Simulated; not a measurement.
# Te2Si4Rh4P, a composed functional: a self-consistent calculation at fixed positions

Program: an electronic-structure code (development build), plane waves with its own PAW datasets. The cell is a crystal's, with a point defect. It was generated, and needn't be a real material.

## Input

Lengths are in Å, energies in eV and positions fractional. Keys for the starting density, mixing and convergence are left out.

```yaml
crystal:
  lattice:
    - [-0.113093, 5.419122, 3.445912]
    - [-0.004258, -5.402815, 3.420076]
    - [6.365006, -0.070616, -3.539701]
  atoms:
    - { symbol: Te, position: [0.975373, 0.994832, 0.980332] }
    - { symbol: Te, position: [0.780892, 0.256811, 0.510545] }
    - { symbol: Si, position: [0.338527, 0.709322, 0.003751] }
    - { symbol: Si, position: [0.659105, 0.318656, 0.990834] }
    - { symbol: Si, position: [0.397966, 0.571609, 0.486976] }
    - { symbol: Si, position: [0.074238, 0.912422, 0.520424] }
    - { symbol: Rh, position: [0.348748, 0.34526, 0.723637] }
    - { symbol: Rh, position: [0.623191, 0.634793, 0.250006] }
    - { symbol: Rh, position: [0.361817, 0.872523, 0.769121] }
    - { symbol: Rh, position: [0.118738, 0.600229, 0.249086] }
    - { symbol: P, position: [0.084987, 0.200878, 0.364273] }
kpoints:
  mp_grid: { grid: [4, 4, 3], shift: [0.5, 0.5, 0.5] }
magnetization:
  spin_polarized: false
scf:
  occupations: { method: cold, width: 0.1328 }
  lower_state_search: "off"
hamiltonian:
  pseudopotentials: { kind: paw }
  xc:
    exchange: { pbe: { weight: 1.0, kappa: 0.482, mu: 0.2127 } }
    correlation: { pbe: { weight: 1.0, beta: 0.049 } }
basis:
  ecutwfc: 420
```

## Result

- Free energy: -42813.9444 eV per cell, -3892.1768 eV per atom (its zero depends on the PAW datasets)
- Energy extrapolated to zero smearing: -42813.9467 eV per cell
- Valence electrons: 121
- k-points at the start of the run: 24
- Spin: not polarised

Electrons near each atom are the smooth valence density's integral over a sphere (radii in Å: Te 1.40, Si 1.40, Rh 1.40, P 1.39). The spheres may overlap, only waves up to 11 Å⁻¹ are summed, and the values aren't ionic charges.

| Atom | Electrons |
|---|---|
| Te 1 | 13.94 |
| Te 2 | 13.93 |
| Si 3 | 3.32 |
| Si 4 | 3.30 |
| Si 5 | 3.88 |
| Si 6 | 3.64 |
| Rh 7 | 16.41 |
| Rh 8 | 16.17 |
| Rh 9 | 16.44 |
| Rh 10 | 16.30 |
| P 11 | 5.04 |

Long-wave Fourier components of the smooth valence density, as its integral over the cell times exp(-iG·r), in electrons:

| h k l | d, Å | Re | Im |
|---|---|---|---|
| 0 0 1 | 6.303 | -3.24 | -0.43 |
| 1 -1 0 | 5.410 | 2.19 | 7.23 |
| 1 0 -1 | 5.355 | -14.7 | 11.7 |
| 0 1 -1 | 5.293 | -5.52 | -7.86 |
| 0 1 0 | 5.222 | -7.63 | 4.41 |
| 1 0 0 | 5.197 | -1.53 | -12.2 |
| 1 -1 -1 | 4.146 | 8.18 | -0.95 |
| 1 -1 1 | 4.066 | 18.7 | -3.01 |
| 1 0 -2 | 3.470 | 23.4 | 24.2 |
| 1 1 -1 | 3.432 | 2.20 | -0.49 |
| 0 1 -2 | 3.429 | 28.4 | -30.0 |
| 0 1 1 | 3.371 | 27.4 | 33.2 |
| 1 0 1 | 3.342 | 22.1 | -20.0 |
| 0 0 2 | 3.151 | -20.1 | 2.02 |

This state isn't known to be the ground state.
